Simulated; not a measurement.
# S2, PBE: a self-consistent calculation at fixed positions

Program: an electronic-structure code (development build), plane waves with its own PAW datasets. The system is an isolated atom, molecule or cluster in a periodic box.

## Input

Lengths are in Å, energies in eV and positions fractional. Keys for the starting density, mixing and convergence are left out.

```yaml
crystal:
  lattice:
    - [10.273991, 0.0, 0.0]
    - [0.0, 10.502572, 0.0]
    - [0.0, 0.0, 12.34762]
  atoms:
    - { symbol: S, position: [0.590492, 0.164775, 0.146502] }
    - { symbol: S, position: [0.428104, 0.09145, 0.116543] }
kpoints:
  mp_grid: { grid: [1, 1, 1], shift: [0.0, 0.0, 0.0] }
magnetization:
  spin_polarized: false
scf:
  occupations: { method: gaussian, width: 0.0266 }
  lower_state_search: "off"
hamiltonian:
  pseudopotentials: { kind: paw }
  xc: pbe
basis:
  ecutwfc: 420
```

## Result

- Free energy: -1802.3633 eV per cell, -901.1816 eV per atom (its zero depends on the PAW datasets)
- Energy extrapolated to zero smearing: -1802.3483 eV per cell
- Valence electrons: 12
- k-points at the start of the run: 1
- Spin: not polarised

Electrons near each atom are the smooth valence density's integral over a sphere (radii in Å: S 1.32). The spheres may overlap, only waves up to 11 Å⁻¹ are summed, and the values aren't ionic charges.

| Atom | Electrons |
|---|---|
| S 1 | 5.39 |
| S 2 | 5.39 |

Long-wave Fourier components of the smooth valence density, as its integral over the cell times exp(-iG·r), in electrons:

| h k l | d, Å | Re | Im |
|---|---|---|---|
| 0 0 1 | 12.348 | 7.67 | -8.33 |
| 0 1 0 | 10.503 | 7.53 | -7.83 |
| 1 0 0 | 10.274 | -9.71 | 0.57 |
| 0 1 1 | 8.000 | -0.61 | -10.0 |
| 0 1 -1 | 8.000 | 10.5 | 0.22 |
| 1 0 1 | 7.898 | -5.52 | 6.75 |
| 1 0 -1 | 7.898 | -6.95 | -6.71 |
| 1 1 0 | 7.344 | -4.99 | 5.84 |
| 1 -1 0 | 7.344 | -7.29 | -6.75 |
| 1 1 1 | 6.312 | 0.79 | 6.60 |
| 1 1 -1 | 6.312 | -7.87 | 0.29 |
| 1 -1 1 | 6.312 | -9.11 | 0.73 |
| 1 -1 -1 | 6.312 | 0.02 | -9.63 |
| 0 0 2 | 6.174 | -0.78 | -9.50 |

This state isn't known to be the ground state.
